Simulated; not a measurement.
# CaAu3, a composed functional: a self-consistent calculation at fixed positions

Program: an electronic-structure code (development build), plane waves with its own PAW datasets. The cell is a known structure type with other elements put in, at an estimated volume. It was generated, and needn't be a real material.

## Input

Lengths are in Å, energies in eV and positions fractional. Keys for the starting density, mixing and convergence are left out.

```yaml
crystal:
  lattice:
    - [2.935148, 0.0, 0.0]
    - [0.0, 5.129146, 0.0]
    - [0.0, 0.0, 4.731576]
  atoms:
    - { symbol: Ca, position: [0.0, 0.0, 0.0] }
    - { symbol: Au, position: [0.5, 0.5, 0.0] }
    - { symbol: Au, position: [0.0, 0.65, 0.5] }
    - { symbol: Au, position: [0.5, 0.17, 0.5] }
kpoints:
  mp_grid: { grid: [4, 2, 3], shift: [0, 0, 0] }
magnetization:
  spin_polarized: false
scf:
  occupations: { method: fermi_dirac, width: 0.0106 }
hamiltonian:
  pseudopotentials: { kind: paw }
  xc: { preset: r2scan0, exx: 0.102 }
basis:
  ecutwfc: 500
```

## Result

The hybrid ran on the mesh above. Its free energy and density were then corrected to a 6×4×4 mesh, by adding the change that an r2SCAN run showed between the two meshes.

- Free energy: -41309.5642 eV per cell, -10327.3911 eV per atom (its zero depends on the PAW datasets)
- Valence electrons: 67
- k-points at the start of the run: 12
- Spin: not polarised

Electrons near each atom are the smooth valence density's integral over a sphere (radii in Å: Ca 1.40, Au 1.40). The spheres may overlap, only waves up to 11 Å⁻¹ are summed, and the values aren't ionic charges.

| Atom | Electrons |
|---|---|
| Ca 1 | 8.70 |
| Au 2 | 18.00 |
| Au 3 | 17.90 |
| Au 4 | 17.97 |

Long-wave Fourier components of the smooth valence density, as its integral over the cell times exp(-iG·r), in electrons:

| h k l | d, Å | Re | Im |
|---|---|---|---|
| 0 1 0 | 5.129 | -9.82 | -1.06 |
| 0 0 1 | 4.732 | -8.00 | 0.00 |
| 0 1 1 | 3.478 | -5.60 | 0.84 |
| 0 1 -1 | 3.478 | -5.60 | 0.84 |
| 1 0 0 | 2.935 | -5.94 | 0.00 |
| 0 2 0 | 2.565 | 6.38 | -18.0 |
| 1 1 0 | 2.547 | 4.13 | 16.8 |
| 1 -1 0 | 2.547 | 4.13 | -16.8 |
| 1 0 1 | 2.494 | -4.95 | 0.00 |
| 1 0 -1 | 2.494 | -4.95 | 0.00 |
| 0 0 2 | 2.366 | 31.5 | 0.00 |
| 0 2 1 | 2.255 | 19.8 | 15.2 |
| 0 2 -1 | 2.255 | 19.8 | 15.2 |
| 1 1 1 | 2.243 | 21.7 | -14.2 |

This state isn't known to be the ground state.
